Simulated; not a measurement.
# Si2ZnTe4, a composed functional: a self-consistent calculation at fixed positions

Program: an electronic-structure code (development build), plane waves with its own PAW datasets. The cell is a known structure type with other elements put in, then strained and with its atoms displaced. It was generated, and needn't be a real material.

## Input

Lengths are in Å, energies in eV and positions fractional. Keys for the starting density, mixing and convergence are left out.

```yaml
crystal:
  lattice:
    - [-0.108069, 5.907184, -0.06857]
    - [5.964667, -0.108069, 0.078846]
    - [2.848001, 2.969391, -6.130264]
  atoms:
    - { symbol: Si, position: [0.561141, 0.538698, 0.940014] }
    - { symbol: Zn, position: [0.085519, 0.013641, 0.969187] }
    - { symbol: Si, position: [0.728175, 0.245531, 0.534389] }
    - { symbol: Te, position: [0.396864, 0.410622, 0.717333] }
    - { symbol: Te, position: [0.617171, 0.155005, 0.228813] }
    - { symbol: Te, position: [0.870814, 0.873916, 0.743463] }
    - { symbol: Te, position: [0.129259, 0.592917, 0.240434] }
kpoints:
  mp_grid: { grid: [2, 2, 2], shift: [0, 0, 0] }
magnetization:
  spin_polarized: false
scf:
  occupations: { method: fermi_dirac }
hamiltonian:
  pseudopotentials: { kind: paw }
  xc:
    exchange: pbe
    correlation: pbe
    exx: [{ coeff: 0.204, omega: 0.783 }, { coeff: 0.129 }]
basis:
  ecutwfc: 420
```

## Result

The hybrid ran on the mesh above. Its free energy and density were then corrected to a 4×4×3 mesh, by adding the change that a PBE run showed between the two meshes.

- Free energy: -32521.2776 eV per cell, -4645.8968 eV per atom (its zero depends on the PAW datasets)
- Valence electrons: 84
- k-points at the start of the run: 8
- Spin: not polarised

Electrons near each atom are the smooth valence density's integral over a sphere (radii in Å: Si 1.40, Zn 1.40, Te 1.40). The spheres may overlap, only waves up to 11 Å⁻¹ are summed, and the values aren't ionic charges.

| Atom | Electrons |
|---|---|
| Si 1 | 3.54 |
| Zn 2 | 11.17 |
| Si 3 | 3.35 |
| Te 4 | 14.31 |
| Te 5 | 14.05 |
| Te 6 | 14.33 |
| Te 7 | 14.12 |

Long-wave Fourier components of the smooth valence density, as its integral over the cell times exp(-iG·r), in electrons:

| h k l | d, Å | Re | Im |
|---|---|---|---|
| 0 0 1 | 6.133 | 9.74 | 3.43 |
| 0 1 0 | 5.416 | 2.45 | -4.12 |
| 1 0 1 | 5.366 | 5.50 | -4.77 |
| 0 1 1 | 5.308 | 4.41 | 5.29 |
| 1 0 0 | 5.274 | 4.13 | -0.97 |
| 1 -1 0 | 4.272 | 9.22 | -3.65 |
| 1 1 1 | 4.121 | 8.49 | -0.88 |
| 1 -1 1 | 3.563 | 6.06 | 39.5 |
| 1 -1 -1 | 3.450 | 6.47 | -47.1 |
| 1 1 0 | 3.424 | 12.8 | 34.9 |
| 1 1 2 | 3.417 | 17.6 | -43.2 |
| 0 1 -1 | 3.413 | 13.6 | -1.86 |
| 1 0 2 | 3.397 | 7.95 | 2.23 |
| 0 1 2 | 3.332 | 7.34 | 3.50 |

This state isn't known to be the ground state.
